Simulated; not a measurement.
# PrSi2Sc2, a composed functional: a self-consistent calculation at fixed positions

Program: an electronic-structure code (development build), plane waves with its own PAW datasets. The cell is a known structure type with other elements put in, at an estimated volume. It was generated, and needn't be a real material.

## Input

Lengths are in Å, energies in eV and positions fractional. Keys for the starting density, mixing and convergence are left out.

```yaml
crystal:
  lattice:
    - [0.0, 4.358869, 0.0]
    - [4.358869, 0.0, 0.0]
    - [2.179435, 2.179435, -5.177452]
  atoms:
    - { symbol: Pr, position: [0.0, 0.0, 0.0] }
    - { symbol: Si, position: [0.3697, 0.3697, 0.2606] }
    - { symbol: Si, position: [0.6303, 0.6303, 0.7394] }
    - { symbol: Sc, position: [0.75, 0.25, 0.5] }
    - { symbol: Sc, position: [0.25, 0.75, 0.5] }
kpoints:
  mp_grid: { grid: [5, 5, 4], shift: [0.5, 0.5, 0.5] }
magnetization:
  spin_polarized: false
scf:
  occupations: { method: fermi_dirac, width: 0.0308 }
  lower_state_search: standard
hamiltonian:
  pseudopotentials: { kind: paw }
  xc: { exchange: r2scan, correlation: pbe }
basis:
  ecutwfc: 500
```

## Result

- Free energy: -12507.5183 eV per cell, -2501.5037 eV per atom (its zero depends on the PAW datasets)
- Energy extrapolated to zero smearing: -12507.5038 eV per cell
- Valence electrons: 43
- k-points at the start of the run: 30
- Spin: not polarised

Electrons near each atom are the smooth valence density's integral over a sphere (radii in Å: Pr 1.40, Si 1.40, Sc 1.40). The spheres may overlap, only waves up to 11 Å⁻¹ are summed, and the values aren't ionic charges.

| Atom | Electrons |
|---|---|
| Pr 1 | 10.37 |
| Si 2 | 3.68 |
| Si 3 | 3.68 |
| Sc 4 | 9.95 |
| Sc 5 | 9.95 |

Long-wave Fourier components of the smooth valence density, as its integral over the cell times exp(-iG·r), in electrons:

| h k l | d, Å | Re | Im |
|---|---|---|---|
| 0 0 1 | 5.178 | -8.79 | 0.00 |
| 0 1 1 | 4.017 | 4.96 | 0.00 |
| 1 0 1 | 4.017 | 4.96 | 0.00 |
| 0 1 0 | 4.017 | 4.96 | 0.00 |
| 1 0 0 | 4.017 | 4.96 | 0.00 |
| 1 1 1 | 3.082 | -4.73 | 0.00 |
| 1 -1 0 | 3.082 | -4.72 | 0.00 |
| 0 1 2 | 2.706 | 6.09 | 0.00 |
| 0 1 -1 | 2.706 | 6.09 | 0.00 |
| 1 0 2 | 2.706 | 6.09 | 0.00 |
| 1 0 -1 | 2.706 | 6.09 | 0.00 |
| 1 1 2 | 2.648 | 15.6 | 0.00 |
| 1 1 0 | 2.648 | 15.6 | 0.00 |
| 1 -1 1 | 2.648 | 15.6 | 0.00 |

This state isn't known to be the ground state.
